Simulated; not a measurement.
# HoP2K, r2SCAN: a self-consistent calculation at fixed positions

Program: an electronic-structure code (development build), plane waves with its own PAW datasets. The cell is a known structure type with other elements put in, at an estimated volume. It was generated, and needn't be a real material.

## Input

Lengths are in Å, energies in eV and positions fractional. Keys for the starting density, mixing and convergence are left out.

```yaml
crystal:
  lattice:
    - [3.673121, 0.0, 0.0]
    - [-1.836561, 3.181018, 0.0]
    - [0.0, -2.120675, 6.864989]
  atoms:
    - { symbol: Ho, position: [0.5, 0.0, 0.5] }
    - { symbol: P, position: [0.223, 0.446, 0.669] }
    - { symbol: P, position: [0.777, 0.554, 0.331] }
    - { symbol: K, position: [0.0, 0.0, 0.0] }
kpoints:
  mp_grid: { grid: [6, 6, 3], shift: [0.0, 0.5, 0.0] }
magnetization:
  spin_polarized: false
scf:
  occupations: { method: fermi_dirac, width: 0.1038 }
  lower_state_search: standard
hamiltonian:
  pseudopotentials: { kind: paw }
  xc: r2scan
basis:
  ecutwfc: 500
```

## Result

- Free energy: -14389.2250 eV per cell, -3597.3063 eV per atom (its zero depends on the PAW datasets)
- Energy extrapolated to zero smearing: -14389.1045 eV per cell
- Valence electrons: 40
- k-points at the start of the run: 33
- Spin: not polarised

Electrons near each atom are the smooth valence density's integral over a sphere (radii in Å: Ho 1.40, P 1.39, K 1.40). The spheres may overlap, only waves up to 11 Å⁻¹ are summed, and the values aren't ionic charges.

| Atom | Electrons |
|---|---|
| Ho 1 | 19.79 |
| P 2 | 4.86 |
| P 3 | 4.86 |
| K 4 | 7.93 |

Long-wave Fourier components of the smooth valence density, as its integral over the cell times exp(-iG·r), in electrons:

| h k l | d, Å | Re | Im |
|---|---|---|---|
| 0 0 1 | 6.865 | -15.3 | 0.00 |
| 0 0 2 | 3.433 | 17.8 | 0.00 |
| 1 0 0 | 3.144 | -8.03 | 0.00 |
| 1 -1 0 | 3.144 | -8.03 | 0.00 |
| 0 1 -1 | 3.144 | -8.03 | 0.00 |
| 1 0 -1 | 3.039 | 15.3 | 0.00 |
| 1 -1 1 | 3.039 | 15.3 | 0.00 |
| 0 1 0 | 3.039 | 15.3 | 0.00 |
| 1 0 1 | 2.706 | 19.3 | 0.00 |
| 0 1 -2 | 2.706 | 19.3 | 0.00 |
| 1 -1 -1 | 2.706 | 19.3 | 0.00 |
| 1 0 -2 | 2.518 | -5.87 | 0.00 |
| 0 1 1 | 2.518 | -5.87 | 0.00 |
| 1 -1 2 | 2.518 | -5.87 | 0.00 |

This state isn't known to be the ground state.
